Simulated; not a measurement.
# Mn12Dy, PBE: a self-consistent calculation at fixed positions

Program: an electronic-structure code (development build), plane waves with its own PAW datasets. The cell is disordered. It was generated, and needn't be a real material.

## Input

Lengths are in Å, energies in eV and positions fractional. Keys for the starting density, mixing and convergence are left out.

```yaml
crystal:
  lattice:
    - [5.898571, 0.417318, 0.72943]
    - [-0.960547, 5.599115, -1.490792]
    - [-0.258974, 3.939266, 4.988342]
  atoms:
    - { symbol: Mn, position: [0.591865, 0.430415, 0.436528] }
    - { symbol: Mn, position: [0.733829, 0.610827, 0.992231] }
    - { symbol: Mn, position: [0.14107, 0.679294, 0.83308] }
    - { symbol: Mn, position: [0.453442, 0.858625, 0.431499] }
    - { symbol: Mn, position: [0.169594, 0.116592, 0.446405] }
    - { symbol: Mn, position: [0.794142, 0.351472, 0.772177] }
    - { symbol: Mn, position: [0.609324, 0.98492, 0.720027] }
    - { symbol: Mn, position: [0.405909, 0.375866, 0.921018] }
    - { symbol: Mn, position: [0.200463, 0.444505, 0.593214] }
    - { symbol: Mn, position: [0.996614, 0.487072, 0.268583] }
    - { symbol: Mn, position: [0.837424, 0.794158, 0.511203] }
    - { symbol: Mn, position: [0.385655, 0.739627, 0.112222] }
    - { symbol: Dy, position: [0.025976, 0.001881, 0.04628] }
kpoints:
  mp_grid: { grid: [3, 4, 3], shift: [0.0, 0.5, 0.5] }
magnetization:
  spin_polarized: false
scf:
  occupations: { method: fermi_dirac }
  lower_state_search: "off"
hamiltonian:
  pseudopotentials: { kind: paw }
  xc: pbe
basis:
  ecutwfc: 420
```

## Result

- Free energy: -57377.5581 eV per cell, -4413.6583 eV per atom (its zero depends on the PAW datasets)
- Energy extrapolated to zero smearing: -57376.8477 eV per cell
- Valence electrons: 200
- k-points at the start of the run: 18
- Spin: not polarised

Electrons near each atom are the smooth valence density's integral over a sphere (radii in Å: Mn 1.40, Dy 1.40). The spheres may overlap, only waves up to 11 Å⁻¹ are summed, and the values aren't ionic charges.

| Atom | Electrons |
|---|---|
| Mn 1 | 14.56 |
| Mn 2 | 14.80 |
| Mn 3 | 14.68 |
| Mn 4 | 14.57 |
| Mn 5 | 14.49 |
| Mn 6 | 14.73 |
| Mn 7 | 14.57 |
| Mn 8 | 14.46 |
| Mn 9 | 14.82 |
| Mn 10 | 14.70 |
| Mn 11 | 14.62 |
| Mn 12 | 14.66 |
| Dy 13 | 18.10 |

Long-wave Fourier components of the smooth valence density, as its integral over the cell times exp(-iG·r), in electrons:

| h k l | d, Å | Re | Im |
|---|---|---|---|
| 1 0 0 | 5.830 | 3.16 | -4.08 |
| 0 0 1 | 5.757 | -5.37 | 11.3 |
| 0 1 0 | 5.299 | -19.6 | 17.7 |
| 0 1 1 | 5.095 | 4.25 | 5.11 |
| 1 0 1 | 4.480 | -3.80 | -5.95 |
| 1 -1 0 | 4.332 | 4.51 | 0.10 |
| 1 -1 -1 | 3.893 | 6.44 | 3.36 |
| 1 0 -1 | 3.797 | 17.0 | 4.56 |
| 1 1 1 | 3.782 | -1.43 | -1.20 |
| 1 1 0 | 3.609 | -1.47 | -8.24 |
| 0 1 -1 | 3.278 | -15.5 | 11.9 |
| 1 -1 1 | 3.147 | 0.60 | -18.5 |
| 0 1 2 | 3.135 | 20.3 | -0.63 |
| 2 0 0 | 2.915 | 2.65 | -9.94 |

This state isn't known to be the ground state.
